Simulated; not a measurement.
# Mo4Sr2Cu2, PBEsol: a self-consistent calculation at fixed positions

Program: an electronic-structure code (development build), plane waves with its own PAW datasets. The cell is a known structure type with other elements put in, at an estimated volume. It was generated, and needn't be a real material.

## Input

Lengths are in Å, energies in eV and positions fractional. Keys for the starting density, mixing and convergence are left out.

```yaml
crystal:
  lattice:
    - [4.205875, 0.0, 0.0]
    - [2.102937, -8.996155, 0.0]
    - [0.0, 0.0, -4.159859]
  atoms:
    - { symbol: Mo, position: [0.042, 0.916, 0.75] }
    - { symbol: Mo, position: [0.958, 0.084, 0.25] }
    - { symbol: Sr, position: [0.391, 0.218, 0.75] }
    - { symbol: Sr, position: [0.609, 0.782, 0.25] }
    - { symbol: Mo, position: [0.751, 0.498, 0.75] }
    - { symbol: Mo, position: [0.249, 0.502, 0.25] }
    - { symbol: Cu, position: [0.174, 0.652, 0.75] }
    - { symbol: Cu, position: [0.826, 0.348, 0.25] }
kpoints:
  mp_grid: { grid: [5, 2, 4], shift: [0.0, 0.0, 0.0] }
magnetization:
  spin_polarized: false
scf:
  occupations: { method: cold, width: 0.0115 }
  lower_state_search: "off"
hamiltonian:
  pseudopotentials: { kind: paw }
  xc: pbesol
basis:
  ecutwfc: 420
```

## Result

- Free energy: -39744.3996 eV per cell, -4968.0500 eV per atom (its zero depends on the PAW datasets)
- Energy extrapolated to zero smearing: -39744.3994 eV per cell
- Valence electrons: 114
- k-points at the start of the run: 18
- Spin: not polarised

Electrons near each atom are the smooth valence density's integral over a sphere (radii in Å: Mo 1.40, Sr 1.40, Cu 1.40). The spheres may overlap, only waves up to 11 Å⁻¹ are summed, and the values aren't ionic charges.

| Atom | Electrons |
|---|---|
| Mo 1 | 12.70 |
| Mo 2 | 12.70 |
| Sr 3 | 8.20 |
| Sr 4 | 8.20 |
| Mo 5 | 12.70 |
| Mo 6 | 12.70 |
| Cu 7 | 19.14 |
| Cu 8 | 19.14 |

Long-wave Fourier components of the smooth valence density, as its integral over the cell times exp(-iG·r), in electrons:

| h k l | d, Å | Re | Im |
|---|---|---|---|
| 0 1 0 | 8.996 | -21.1 | 0.00 |
| 0 2 0 | 4.498 | 7.98 | 0.00 |
| 1 0 0 | 4.096 | 24.6 | 0.00 |
| 1 1 0 | 4.096 | 24.6 | 0.00 |
| 0 1 1 | 3.776 | -23.6 | 0.00 |
| 0 1 -1 | 3.776 | 23.6 | 0.00 |
| 1 2 0 | 3.443 | -13.4 | 0.00 |
| 1 -1 0 | 3.443 | -13.4 | 0.00 |
| 0 2 1 | 3.054 | 17.4 | 0.00 |
| 0 2 -1 | 3.054 | -17.4 | 0.00 |
| 0 3 0 | 2.999 | 7.41 | 0.00 |
| 1 0 1 | 2.918 | 20.1 | 0.00 |
| 1 0 -1 | 2.918 | -20.1 | 0.00 |
| 1 1 1 | 2.918 | -20.1 | 0.00 |

This state isn't known to be the ground state.
